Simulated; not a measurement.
# HBa2ZnO6, PBE: a self-consistent calculation at fixed positions

Program: an electronic-structure code (development build), plane waves with its own PAW datasets. The cell is a known structure type with other elements put in, then strained and with its atoms displaced. It was generated, and needn't be a real material.

## Input

Lengths are in Å, energies in eV and positions fractional. Keys for the starting density, mixing and convergence are left out.

```yaml
crystal:
  lattice:
    - [-0.014867, 3.98593, 3.9357]
    - [3.862056, 0.058215, 3.862617]
    - [3.901451, 3.952243, 0.01882]
  atoms:
    - { symbol: H, position: [0.996668, 0.006063, 0.000447] }
    - { symbol: Ba, position: [0.253528, 0.248592, 0.246913] }
    - { symbol: Ba, position: [0.746276, 0.756023, 0.751687] }
    - { symbol: Zn, position: [0.496652, 0.503731, 0.497327] }
    - { symbol: O, position: [0.783254, 0.2265, 0.216552] }
    - { symbol: O, position: [0.227743, 0.776339, 0.219418] }
    - { symbol: O, position: [0.215951, 0.778173, 0.785082] }
    - { symbol: O, position: [0.764432, 0.235096, 0.769981] }
    - { symbol: O, position: [0.221722, 0.2166, 0.773918] }
    - { symbol: O, position: [0.789652, 0.783194, 0.213221] }
kpoints:
  mp_grid: { grid: [4, 4, 4], shift: [0.0, 0.5, 0.5] }
magnetization:
  spin_polarized: false
scf:
  occupations: { method: fermi_dirac }
  lower_state_search: "off"
hamiltonian:
  pseudopotentials: { kind: paw }
  xc: pbe
basis:
  ecutwfc: 420
```

## Result

- Free energy: -18631.0234 eV per cell, -1863.1023 eV per atom (its zero depends on the PAW datasets)
- Energy extrapolated to zero smearing: -18630.8227 eV per cell
- Valence electrons: 69
- k-points at the start of the run: 32
- Spin: not polarised

Electrons near each atom are the smooth valence density's integral over a sphere (radii in Å: H 0.66, Ba 1.40, Zn 1.40, O 0.95). The spheres may overlap, only waves up to 11 Å⁻¹ are summed, and the values aren't ionic charges.

| Atom | Electrons |
|---|---|
| H 1 | 0.39 |
| Ba 2 | 7.46 |
| Ba 3 | 7.46 |
| Zn 4 | 11.36 |
| O 5 | 5.44 |
| O 6 | 5.44 |
| O 7 | 5.43 |
| O 8 | 5.45 |
| O 9 | 5.43 |
| O 10 | 5.42 |

Long-wave Fourier components of the smooth valence density, as its integral over the cell times exp(-iG·r), in electrons:

| h k l | d, Å | Re | Im |
|---|---|---|---|
| 1 0 0 | 4.557 | -3.84 | -0.22 |
| 1 1 1 | 4.533 | -3.72 | -0.14 |
| 0 0 1 | 4.505 | -3.11 | -0.04 |
| 0 1 0 | 4.445 | -3.67 | 0.10 |
| 1 0 1 | 3.939 | 10.1 | -0.23 |
| 0 1 1 | 3.889 | 10.5 | 0.58 |
| 1 1 0 | 3.889 | 10.7 | 0.19 |
| 2 1 1 | 2.800 | 7.11 | -0.04 |
| 1 1 2 | 2.776 | 6.86 | 0.32 |
| 1 0 -1 | 2.769 | 7.31 | 0.48 |
| 1 -1 0 | 2.759 | 6.62 | -0.45 |
| 0 1 -1 | 2.735 | 6.68 | 0.33 |
| 1 2 1 | 2.731 | 6.93 | -0.15 |
| 2 1 2 | 2.386 | -6.86 | -0.64 |

This state isn't known to be the ground state.
